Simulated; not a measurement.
# Sn2Cd2S8Li4, PBE: a self-consistent calculation at fixed positions

Program: an electronic-structure code (development build), plane waves with its own PAW datasets. The cell is strained, with displaced atoms. It was generated, and needn't be a real material.

## Input

Lengths are in Å, energies in eV and positions fractional. Keys for the starting density, mixing and convergence are left out.

```yaml
crystal:
  lattice:
    - [7.737507, 8.1e-05, -0.000976]
    - [7.1e-05, 6.768666, 0.001198]
    - [-0.000796, 0.001115, 6.312928]
  atoms:
    - { symbol: Sn, position: [0.498737, 0.173759, 0.81907] }
    - { symbol: Sn, position: [0.986453, 0.804837, 0.27894] }
    - { symbol: Cd, position: [0.502763, 0.820231, 0.297752] }
    - { symbol: Cd, position: [0.008198, 0.158384, 0.802579] }
    - { symbol: S, position: [0.51464, 0.178937, 0.173005] }
    - { symbol: S, position: [0.002792, 0.830657, 0.680561] }
    - { symbol: S, position: [0.480504, 0.847971, 0.685319] }
    - { symbol: S, position: [0.005082, 0.159501, 0.195339] }
    - { symbol: S, position: [0.260592, 0.336106, 0.67273] }
    - { symbol: S, position: [0.224287, 0.627538, 0.18578] }
    - { symbol: S, position: [0.736914, 0.344227, 0.689353] }
    - { symbol: S, position: [0.753286, 0.665363, 0.189864] }
    - { symbol: Li, position: [0.242116, 0.336579, 0.312252] }
    - { symbol: Li, position: [0.260697, 0.692977, 0.799954] }
    - { symbol: Li, position: [0.765713, 0.356866, 0.324459] }
    - { symbol: Li, position: [0.733661, 0.624499, 0.7917] }
kpoints:
  mp_grid: { grid: [3, 3, 3], shift: [0.0, 0.0, 0.5] }
magnetization:
  spin_polarized: false
scf:
  occupations: { method: fermi_dirac }
  lower_state_search: "off"
hamiltonian:
  pseudopotentials: { kind: paw }
  xc: pbe
basis:
  ecutwfc: 420
```

## Result

- Free energy: -36603.5153 eV per cell, -2287.7197 eV per atom (its zero depends on the PAW datasets)
- Energy extrapolated to zero smearing: -36603.5153 eV per cell
- Valence electrons: 128
- k-points at the start of the run: 14
- Spin: not polarised

Electrons near each atom are the smooth valence density's integral over a sphere (radii in Å: Sn 1.40, Cd 1.40, S 1.32, Li 1.40). The spheres may overlap, only waves up to 11 Å⁻¹ are summed, and the values aren't ionic charges.

| Atom | Electrons |
|---|---|
| Sn 1 | 12.63 |
| Sn 2 | 12.64 |
| Cd 3 | 18.87 |
| Cd 4 | 18.93 |
| S 5 | 5.48 |
| S 6 | 5.42 |
| S 7 | 5.48 |
| S 8 | 5.39 |
| S 9 | 5.47 |
| S 10 | 5.48 |
| S 11 | 5.54 |
| S 12 | 5.73 |
| Li 13 | 3.29 |
| Li 14 | 3.16 |
| Li 15 | 3.06 |
| Li 16 | 3.17 |

Long-wave Fourier components of the smooth valence density, as the integral over the cell of the density times exp(-iG·r), in electrons:

| h k l | d, Å | Re | Im |
|---|---|---|---|
| 1 0 0 | 7.737 | 0.17 | -0.11 |
| 0 1 0 | 6.769 | 20.5 | 0.94 |
| 0 0 1 | 6.313 | 2.17 | -0.88 |
| 1 1 0 | 5.095 | -1.06 | -9.09 |
| 1 -1 0 | 5.094 | 2.18 | 7.54 |
| 1 0 -1 | 4.892 | 0.87 | -9.16 |
| 1 0 1 | 4.891 | 6.20 | 9.00 |
| 0 1 1 | 4.617 | 40.4 | -8.89 |
| 0 1 -1 | 4.616 | -35.6 | -16.1 |
| 1 -1 -1 | 3.965 | -1.03 | -7.59 |
| 1 1 1 | 3.965 | 4.83 | 11.5 |
| 1 1 -1 | 3.964 | -0.31 | -6.70 |
| 1 -1 1 | 3.964 | 4.38 | 3.41 |
| 2 0 0 | 3.869 | 41.4 | -1.59 |

This state isn't known to be the ground state.
